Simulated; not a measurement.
# S4Cs2Mn3, PBE +U: a self-consistent calculation at fixed positions

Program: an electronic-structure code (development build), plane waves with its own PAW datasets. The cell is a known structure type with other elements put in, at an estimated volume. It was generated, and needn't be a real material.

## Input

Lengths are in Å, energies in eV and positions fractional. Keys for the starting density, mixing and convergence are left out.

```yaml
crystal:
  lattice:
    - [3.08444125, 0.0, 5.21966651]
    - [3.08567072, -6.89419986, 0.0]
    - [3.0869002, 0.0, -5.21966651]
  atoms:
    - { symbol: S, position: [0.557, 0.214, 0.22] }
    - { symbol: S, position: [0.229, 0.214, 0.566] }
    - { symbol: S, position: [0.443, 0.786, 0.78] }
    - { symbol: S, position: [0.771, 0.786, 0.434] }
    - { symbol: Cs, position: [0.163, 0.674, 0.163] }
    - { symbol: Cs, position: [0.837, 0.326, 0.837] }
    - { symbol: Mn, position: [0.5, 0.0, 0.5], spin: 4.5 }
    - { symbol: Mn, position: [0.0, 0.0, 0.5], spin: -4.5 }
    - { symbol: Mn, position: [0.5, 0.0, 0.0], spin: 4.5 }
kpoints:
  mp_grid: { grid: [4, 3, 4], shift: [0.0, 0.5, 0.0] }
magnetization:
  spin_polarized: true
scf:
  occupations: { method: fermi_dirac }
hamiltonian:
  pseudopotentials: { kind: paw }
  xc: pbe
  hubbard:
    projectors: all-electron-ortho-atomic
    sites: [{ species: Mn, l: d, u_eff: 5.9 }]
    double_counting: amf
basis:
  ecutwfc: 420
```

## Result

- Free energy: -26662.6566 eV per cell, -2962.5174 eV per atom (its zero depends on the PAW datasets)
- Energy extrapolated to zero smearing: -26662.6566 eV per cell
- Valence electrons: 87
- k-points at the start of the run: 26
- Spin: collinear
- Total spin moment of the cell: about 1.0 μB

Electrons near each atom are the smooth valence density's integral over a sphere (radii in Å: S 1.32, Cs 1.40, Mn 1.40). The spheres may overlap, only waves up to 11 Å⁻¹ are summed, and the values aren't ionic charges. The spin moments are the program's own, from other spheres that don't overlap.

| Atom | Electrons | Spin moment, μB |
|---|---|---|
| S 1 | 5.54 | 0.01 |
| S 2 | 5.54 | 0.01 |
| S 3 | 5.54 | 0.01 |
| S 4 | 5.54 | 0.01 |
| Cs 5 | 6.70 | 0.00 |
| Cs 6 | 6.70 | 0.00 |
| Mn 7 | 14.66 | 0.72 |
| Mn 8 | 14.58 | -0.68 |
| Mn 9 | 14.71 | 0.72 |

Long-wave Fourier components of the smooth valence density, as its integral over the cell times exp(-iG·r), in electrons:

| h k l | d, Å | Re | Im |
|---|---|---|---|
| 0 1 0 | 6.894 | 39.5 | 0.00 |
| 1 0 -1 | 5.220 | -10.8 | 0.00 |
| 0 0 1 | 4.958 | -13.5 | 0.00 |
| 0 1 1 | 4.958 | -13.5 | 0.00 |
| 1 0 0 | 4.957 | -14.2 | 0.00 |
| 1 1 0 | 4.957 | -14.2 | 0.00 |
| 1 1 -1 | 4.162 | -18.4 | 0.00 |
| 1 -1 -1 | 4.162 | -18.4 | 0.00 |
| 0 1 -1 | 3.476 | -16.3 | 0.00 |
| 0 2 1 | 3.476 | -16.3 | 0.00 |
| 1 2 0 | 3.476 | -16.0 | 0.00 |
| 1 -1 0 | 3.476 | -16.0 | 0.00 |
| 0 2 0 | 3.447 | 17.4 | 0.00 |
| 1 1 1 | 3.086 | 6.96 | 0.00 |

This state isn't known to be the ground state.
